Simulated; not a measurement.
# Gd3B6Co6, r2SCAN: a self-consistent calculation at fixed positions

Program: an electronic-structure code (development build), plane waves with its own PAW datasets. The cell is a slab in vacuum. It was generated, and needn't be a real material.

## Input

Lengths are in Å, energies in eV and positions fractional. Keys for the starting density, mixing and convergence are left out.

```yaml
crystal:
  lattice:
    - [3.687026, 0.0, 0.0]
    - [-0.005604, 3.542332, 0.0]
    - [0.0, 0.0, 30.57038304]
  atoms:
    - { symbol: Gd, position: [0.1512, 0.15021, 0.32806404] }
    - { symbol: Gd, position: [0.701044, 0.724479, 0.48507456] }
    - { symbol: Gd, position: [0.148631, 0.177868, 0.64448418] }
    - { symbol: B, position: [0.668383, 0.712822, 0.36701724] }
    - { symbol: B, position: [0.158588, 0.104307, 0.52229847] }
    - { symbol: B, position: [0.613529, 0.674975, 0.67853404] }
    - { symbol: B, position: [0.660014, 0.666058, 0.27804689] }
    - { symbol: B, position: [0.185414, 0.181198, 0.44176504] }
    - { symbol: B, position: [0.618105, 0.670123, 0.5993689] }
    - { symbol: Co, position: [0.21217, 0.67636, 0.39541014] }
    - { symbol: Co, position: [0.681926, 0.179208, 0.55508518] }
    - { symbol: Co, position: [0.090324, 0.66774, 0.72195311] }
    - { symbol: Co, position: [0.628573, 0.137228, 0.40351473] }
    - { symbol: Co, position: [0.129966, 0.695089, 0.56279347] }
    - { symbol: Co, position: [0.628822, 0.206537, 0.71963489] }
kpoints:
  mp_grid: { grid: [5, 5, 1], shift: [0.0, 0.0, 0.0] }
magnetization:
  spin_polarized: false
scf:
  occupations: { method: fermi_dirac }
hamiltonian:
  pseudopotentials: { kind: paw }
  xc: r2scan
efield:
  axis: 3
  dipole_correction: true
  amplitude: 0.069
basis:
  ecutwfc: 500
```

## Result

- Free energy: -59737.9636 eV per cell, -3982.5309 eV per atom (its zero depends on the PAW datasets)
- Energy extrapolated to zero smearing: -59737.6085 eV per cell
- Valence electrons: 174
- k-points at the start of the run: 13
- Spin: not polarised

Electrons near each atom are the smooth valence density's integral over a sphere (radii in Å: Gd 1.40, B 1.15, Co 1.39). The spheres may overlap, only waves up to 11 Å⁻¹ are summed, and the values aren't ionic charges.

| Atom | Electrons |
|---|---|
| Gd 1 | 15.90 |
| Gd 2 | 15.98 |
| Gd 3 | 15.91 |
| B 4 | 3.10 |
| B 5 | 2.94 |
| B 6 | 2.68 |
| B 7 | 2.05 |
| B 8 | 2.66 |
| B 9 | 2.66 |
| Co 10 | 17.30 |
| Co 11 | 17.12 |
| Co 12 | 16.55 |
| Co 13 | 17.32 |
| Co 14 | 17.20 |
| Co 15 | 16.66 |

Long-wave Fourier components of the smooth valence density, as its integral over the cell times exp(-iG·r), in electrons:

| h k l | d, Å | Re | Im |
|---|---|---|---|
| 0 0 1 | 30.570 | -114 | 20.8 |
| 0 0 2 | 15.285 | 7.86 | -1.91 |
| 0 0 3 | 10.190 | 32.6 | -24.5 |
| 0 0 4 | 7.643 | -5.67 | 6.76 |
| 0 0 5 | 6.114 | -7.30 | 37.5 |
| 0 0 6 | 5.095 | -19.6 | -47.7 |
| 0 0 7 | 4.367 | 33.9 | 16.7 |
| 0 0 8 | 3.821 | -8.07 | 2.77 |
| 1 0 0 | 3.687 | 7.49 | -4.32 |
| 1 0 1 | 3.660 | -6.57 | 5.19 |
| 1 0 -1 | 3.660 | 3.25 | -7.88 |
| 1 0 2 | 3.584 | -5.96 | 5.30 |
| 1 0 -2 | 3.584 | -11.7 | 25.0 |
| 0 1 0 | 3.542 | 10.7 | -4.04 |

This state isn't known to be the ground state.
